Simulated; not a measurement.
# Se6Bi12O12, a composed functional: a self-consistent calculation at fixed positions

Program: an electronic-structure code (development build), plane waves with its own PAW datasets. The cell is a slab in vacuum. It was generated, and needn't be a real material.

## Input

Lengths are in Å, energies in eV and positions fractional. Keys for the starting density, mixing and convergence are left out.

```yaml
crystal:
  lattice:
    - [3.885943, 0.0, 0.0]
    - [1.618682, -6.504198, 0.0]
    - [0.0, 0.0, 38.44286485]
  atoms:
    - { symbol: Se, position: [0.974296, 0.032534, 0.22206838] }
    - { symbol: Se, position: [0.873132, 0.210095, 0.32048971] }
    - { symbol: Se, position: [0.767573, 0.388626, 0.42139238] }
    - { symbol: Se, position: [0.677908, 0.564468, 0.5191119] }
    - { symbol: Se, position: [0.558314, 0.753698, 0.61752655] }
    - { symbol: Se, position: [0.452773, 0.921665, 0.71514188] }
    - { symbol: Bi, position: [0.301397, 0.392356, 0.25508193] }
    - { symbol: Bi, position: [0.195775, 0.568778, 0.35562703] }
    - { symbol: Bi, position: [0.096782, 0.74463, 0.4542784] }
    - { symbol: Bi, position: [0.980922, 0.933184, 0.55246968] }
    - { symbol: Bi, position: [0.874519, 0.108218, 0.65218044] }
    - { symbol: Bi, position: [0.780404, 0.27857, 0.74883723] }
    - { symbol: Bi, position: [0.577426, 0.856309, 0.28549242] }
    - { symbol: Bi, position: [0.468103, 0.031217, 0.38398376] }
    - { symbol: Bi, position: [0.343401, 0.204455, 0.48228006] }
    - { symbol: Bi, position: [0.247896, 0.395679, 0.58254177] }
    - { symbol: Bi, position: [0.139049, 0.563131, 0.68114647] }
    - { symbol: Bi, position: [0.042251, 0.738717, 0.77889265] }
    - { symbol: O, position: [0.475626, 0.019375, 0.22110735] }
    - { symbol: O, position: [0.374441, 0.212983, 0.32376873] }
    - { symbol: O, position: [0.264839, 0.389132, 0.41993958] }
    - { symbol: O, position: [0.163983, 0.567043, 0.5173807] }
    - { symbol: O, position: [0.064976, 0.747996, 0.61674973] }
    - { symbol: O, position: [0.954901, 0.926019, 0.71628712] }
    - { symbol: O, position: [0.939104, 0.119682, 0.27209547] }
    - { symbol: O, position: [0.821353, 0.300378, 0.37001752] }
    - { symbol: O, position: [0.716945, 0.476804, 0.46909732] }
    - { symbol: O, position: [0.610516, 0.657699, 0.56724859] }
    - { symbol: O, position: [0.504379, 0.83589, 0.66631671] }
    - { symbol: O, position: [0.412576, 0.006124, 0.7642596] }
kpoints:
  mp_grid: { grid: [5, 3, 1], shift: [0.0, 0.5, 0.0] }
magnetization:
  spin_polarized: false
scf:
  occupations: { method: fermi_dirac }
  lower_state_search: "off"
hamiltonian:
  pseudopotentials: { kind: paw }
  xc:
    exchange: { pbe: { weight: 1.0, kappa: 0.93, mu: 0.2792 } }
    correlation: lda
efield:
  axis: 3
  dipole_correction: true
  amplitude: 0.086
basis:
  ecutwfc: 420
```

## Result

- Free energy: -191389.2266 eV per cell, -6379.6409 eV per atom (its zero depends on the PAW datasets)
- Energy extrapolated to zero smearing: -191388.9914 eV per cell
- Valence electrons: 348
- k-points at the start of the run: 8
- Spin: not polarised

Electrons near each atom are the smooth valence density's integral over a sphere (radii in Å: Se 1.40, Bi 1.40, O 0.95). The spheres may overlap, only waves up to 11 Å⁻¹ are summed, and the values aren't ionic charges.

| Atom | Electrons |
|---|---|
| Se 1 | 15.22 |
| Se 2 | 15.58 |
| Se 3 | 15.58 |
| Se 4 | 15.59 |
| Se 5 | 15.56 |
| Se 6 | 15.63 |
| Bi 7 | 12.61 |
| Bi 8 | 12.63 |
| Bi 9 | 12.64 |
| Bi 10 | 12.64 |
| Bi 11 | 12.65 |
| Bi 12 | 12.62 |
| Bi 13 | 12.64 |
| Bi 14 | 12.64 |
| Bi 15 | 12.65 |
| Bi 16 | 12.64 |
| Bi 17 | 12.64 |
| Bi 18 | 12.61 |
| O 19 | 5.68 |
| O 20 | 5.75 |
| O 21 | 5.76 |
| O 22 | 5.76 |
| O 23 | 5.76 |
| O 24 | 5.75 |
| O 25 | 5.72 |
| O 26 | 5.71 |
| O 27 | 5.76 |
| O 28 | 5.73 |
| O 29 | 5.76 |
| O 30 | 5.59 |

Long-wave Fourier components of the smooth valence density, as its integral over the cell times exp(-iG·r), in electrons:

| h k l | d, Å | Re | Im |
|---|---|---|---|
| 0 0 1 | 38.443 | -179 | -0.43 |
| 0 0 2 | 19.221 | -51.0 | -1.25 |
| 0 0 3 | 12.814 | 39.7 | -0.13 |
| 0 0 4 | 9.611 | 42.6 | 3.25 |
| 0 0 5 | 7.689 | -5.16 | -0.53 |
| 0 1 0 | 6.504 | 9.74 | 0.62 |
| 0 1 1 | 6.413 | -26.4 | -4.28 |
| 0 1 -1 | 6.413 | 80.5 | -3.88 |
| 0 0 6 | 6.407 | -29.2 | -2.73 |
| 0 1 2 | 6.161 | -17.9 | -5.49 |
| 0 1 -2 | 6.161 | -102 | 26.0 |
| 0 1 3 | 5.800 | 10.2 | 3.29 |
| 0 1 -3 | 5.800 | 31.7 | -18.7 |
| 0 0 7 | 5.492 | -11.4 | -1.99 |

This state isn't known to be the ground state.
